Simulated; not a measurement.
# Os2Ge2O6, r2SCAN: a self-consistent calculation at fixed positions

Program: an electronic-structure code (development build), plane waves with its own PAW datasets. The cell is disordered. It was generated, and needn't be a real material.

## Input

Lengths are in Å, energies in eV and positions fractional. Keys for the starting density, mixing and convergence are left out.

```yaml
crystal:
  lattice:
    - [5.069099, 0.384015, -0.166302]
    - [-0.411464, 4.609715, 0.462976]
    - [0.497153, 0.232485, 4.774222]
  atoms:
    - { symbol: Os, position: [0.454654, 0.623535, 0.812637] }
    - { symbol: Os, position: [0.787997, 0.054165, 0.993472] }
    - { symbol: Ge, position: [0.281209, 0.088488, 0.06497] }
    - { symbol: Ge, position: [0.013317, 0.530318, 0.158833] }
    - { symbol: O, position: [0.031911, 0.107041, 0.450905] }
    - { symbol: O, position: [0.900693, 0.765115, 0.642656] }
    - { symbol: O, position: [0.671729, 0.69447, 0.370306] }
    - { symbol: O, position: [0.705679, 0.309412, 0.561949] }
    - { symbol: O, position: [0.52938, 0.377975, 0.253904] }
    - { symbol: O, position: [0.479383, 0.018539, 0.452371] }
kpoints:
  mp_grid: { grid: [4, 4, 4], shift: [0.0, 0.0, 0.5] }
magnetization:
  spin_polarized: false
scf:
  occupations: { method: fermi_dirac, width: 0.065 }
  lower_state_search: "off"
hamiltonian:
  pseudopotentials: { kind: paw }
  xc: r2scan
basis:
  ecutwfc: 500
```

## Result

- Free energy: -34782.9986 eV per cell, -3478.2999 eV per atom (its zero depends on the PAW datasets)
- Energy extrapolated to zero smearing: -34782.9422 eV per cell
- Valence electrons: 96
- k-points at the start of the run: 32
- Spin: not polarised

Electrons near each atom are the smooth valence density's integral over a sphere (radii in Å: Os 1.40, Ge 1.40, O 0.95). The spheres may overlap, only waves up to 11 Å⁻¹ are summed, and the values aren't ionic charges.

| Atom | Electrons |
|---|---|
| Os 1 | 14.51 |
| Os 2 | 14.62 |
| Ge 3 | 13.18 |
| Ge 4 | 12.89 |
| O 5 | 5.45 |
| O 6 | 5.41 |
| O 7 | 5.51 |
| O 8 | 5.46 |
| O 9 | 5.55 |
| O 10 | 5.49 |

Long-wave Fourier components of the smooth valence density, as its integral over the cell times exp(-iG·r), in electrons:

| h k l | d, Å | Re | Im |
|---|---|---|---|
| 1 0 0 | 5.070 | -4.61 | 8.25 |
| 0 0 1 | 4.746 | 12.5 | -8.41 |
| 0 1 0 | 4.605 | 3.68 | -1.70 |
| 1 0 1 | 3.607 | -0.09 | -16.6 |
| 0 1 1 | 3.562 | -6.27 | -2.69 |
| 1 -1 0 | 3.456 | 3.63 | -0.07 |
| 1 1 0 | 3.364 | -1.07 | -2.06 |
| 1 0 -1 | 3.338 | 5.67 | -0.20 |
| 0 1 -1 | 3.096 | 12.7 | -3.36 |
| 1 1 1 | 2.967 | -3.00 | 20.7 |
| 1 -1 -1 | 2.865 | 8.28 | 0.43 |
| 1 -1 1 | 2.727 | -12.6 | 11.1 |
| 1 1 -1 | 2.565 | -1.69 | -11.2 |
| 2 0 0 | 2.535 | 6.94 | 5.82 |

This state isn't known to be the ground state.
